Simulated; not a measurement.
# GeC2N2, a composed functional: a self-consistent calculation at fixed positions

Program: an electronic-structure code (development build), plane waves with its own PAW datasets. The system is an isolated atom, molecule or cluster in a periodic box.

## Input

Lengths are in Å, energies in eV and positions fractional. Keys for the starting density, mixing and convergence are left out.

```yaml
crystal:
  lattice:
    - [8.254333, 0.0, 0.0]
    - [0.0, 12.456357, 0.0]
    - [0.0, 0.0, 12.062797]
  atoms:
    - { symbol: Ge, position: [0.507312072, 0.496707475, 0.499164486] }
    - { symbol: C, position: [0.495008437, 0.390678365, 0.613591906] }
    - { symbol: "N", position: [0.478696077, 0.317212889, 0.672437734] }
    - { symbol: C, position: [0.52059254, 0.618580511, 0.391148639] }
    - { symbol: "N", position: [0.521303923, 0.682787111, 0.327562266] }
kpoints:
  mp_grid: { grid: [1, 1, 1], shift: [0.0, 0.0, 0.0] }
magnetization:
  spin_polarized: false
scf:
  occupations: { method: fermi_dirac, width: 0.0717 }
  lower_state_search: "off"
hamiltonian:
  pseudopotentials: { kind: paw }
  xc: { exchange: r2scan, correlation: pbesol }
basis:
  ecutwfc: 500
```

## Result

- Free energy: -5576.2077 eV per cell, -1115.2415 eV per atom (its zero depends on the PAW datasets)
- Energy extrapolated to zero smearing: -5576.1326 eV per cell
- Valence electrons: 32
- k-points at the start of the run: 1
- Spin: not polarised

Electrons near each atom are the smooth valence density's integral over a sphere (radii in Å: Ge 1.40, C 1.06, N 1.02). The spheres may overlap, only waves up to 11 Å⁻¹ are summed, and the values aren't ionic charges.

| Atom | Electrons |
|---|---|
| Ge 1 | 12.88 |
| C 2 | 4.68 |
| N 3 | 5.19 |
| C 4 | 4.85 |
| N 5 | 5.36 |

Long-wave Fourier components of the smooth valence density, as its integral over the cell times exp(-iG·r), in electrons:

| h k l | d, Å | Re | Im |
|---|---|---|---|
| 0 1 0 | 12.456 | -23.1 | -0.19 |
| 0 0 1 | 12.063 | -23.8 | -0.11 |
| 0 1 1 | 8.665 | 30.1 | 0.20 |
| 0 1 -1 | 8.665 | 7.90 | 0.17 |
| 1 0 0 | 8.254 | -29.9 | 0.91 |
| 1 1 0 | 6.881 | 20.2 | -0.61 |
| 1 -1 0 | 6.881 | 23.2 | -0.98 |
| 1 0 1 | 6.812 | 23.8 | -0.74 |
| 1 0 -1 | 6.812 | 20.8 | -0.89 |
| 0 2 0 | 6.228 | 6.98 | 0.63 |
| 0 0 2 | 6.031 | 8.13 | 0.30 |
| 1 1 1 | 5.977 | -28.1 | 0.70 |
| 1 1 -1 | 5.977 | -6.05 | 0.39 |
| 1 -1 1 | 5.977 | -9.08 | 0.75 |

This state isn't known to be the ground state.
